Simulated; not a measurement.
# C5NH5, a composed functional: a self-consistent calculation at fixed positions

Program: an electronic-structure code (development build), plane waves with its own PAW datasets. The system is an isolated atom, molecule or cluster in a periodic box.

## Input

Lengths are in Å, energies in eV and positions fractional. Keys for the starting density, mixing and convergence are left out.

```yaml
crystal:
  lattice:
    - [14.102852, 0.0, 0.0]
    - [0.0, 13.054115, 0.0]
    - [0.0, 0.0, 12.034615]
  atoms:
    - { symbol: C, position: [0.545966989, 0.581339585, 0.555239291], spin: 0.1667 }
    - { symbol: C, position: [0.596015787, 0.50306738, 0.499849895], spin: 0.1667 }
    - { symbol: C, position: [0.551302876, 0.422184088, 0.443392422], spin: 0.1667 }
    - { symbol: "N", position: [0.456975227, 0.418787328, 0.444170731], spin: 0.1667 }
    - { symbol: C, position: [0.404463468, 0.496938372, 0.489995373], spin: 0.1667 }
    - { symbol: C, position: [0.447075402, 0.573727047, 0.549768432], spin: 0.1667 }
    - { symbol: H, position: [0.579340194, 0.637162982, 0.597083675] }
    - { symbol: H, position: [0.673393399, 0.505047305, 0.502169126] }
    - { symbol: H, position: [0.588333691, 0.362837018, 0.402916325] }
    - { symbol: H, position: [0.326606601, 0.489773433, 0.490848158] }
    - { symbol: H, position: [0.404026338, 0.631887309, 0.590007341] }
kpoints:
  mp_grid: { grid: [1, 1, 1], shift: [0.0, 0.0, 0.0] }
magnetization:
  spin_polarized: true
scf:
  occupations: { method: fermi_dirac }
hamiltonian:
  pseudopotentials: { kind: paw }
  xc: { exchange: r2scan, correlation: pbe }
basis:
  ecutwfc: 500
total_charge: 1
```

## Result

- Free energy: -1715.7438 eV per cell, -155.9767 eV per atom (its zero depends on the PAW datasets)
- Energy extrapolated to zero smearing: -1715.7403 eV per cell
- Valence electrons: 29
- k-points at the start of the run: 1
- Spin: collinear
- Total spin moment of the cell: about 1.0 μB

Electrons near each atom are the smooth valence density's integral over a sphere (radii in Å: C 1.06, N 1.02, H 0.66). The spheres may overlap, only waves up to 11 Å⁻¹ are summed, and the values aren't ionic charges. The spin moments are the program's own, from other spheres that don't overlap.

| Atom | Electrons | Spin moment, μB |
|---|---|---|
| C 1 | 4.71 | -0.01 |
| C 2 | 4.63 | 0.03 |
| C 3 | 4.83 | 0.00 |
| N 4 | 5.24 | 0.40 |
| C 5 | 4.73 | 0.00 |
| C 6 | 4.71 | 0.02 |
| H 7 | 0.98 | 0.00 |
| H 8 | 0.86 | 0.01 |
| H 9 | 0.90 | 0.01 |
| H 10 | 0.84 | 0.01 |
| H 11 | 0.87 | 0.01 |

Long-wave Fourier components of the smooth valence density, as its integral over the cell times exp(-iG·r), in electrons:

| h k l | d, Å | Re | Im |
|---|---|---|---|
| 1 0 0 | 14.103 | -25.0 | 0.19 |
| 0 1 0 | 13.054 | -25.4 | 0.12 |
| 0 0 1 | 12.035 | -26.7 | -0.27 |
| 1 1 0 | 9.580 | 22.0 | -0.10 |
| 1 -1 0 | 9.580 | 21.6 | -0.03 |
| 1 0 1 | 9.155 | 23.0 | 0.15 |
| 1 0 -1 | 9.155 | 22.9 | -0.37 |
| 0 1 1 | 8.848 | 20.0 | 0.27 |
| 0 1 -1 | 8.848 | 27.0 | -0.40 |
| 1 1 1 | 7.495 | -17.1 | -0.44 |
| 1 1 -1 | 7.495 | -23.4 | 0.48 |
| 1 -1 1 | 7.495 | -23.2 | -0.14 |
| 1 -1 -1 | 7.495 | -16.8 | 0.18 |
| 2 0 0 | 7.051 | 15.4 | -0.25 |

This state isn't known to be the ground state.
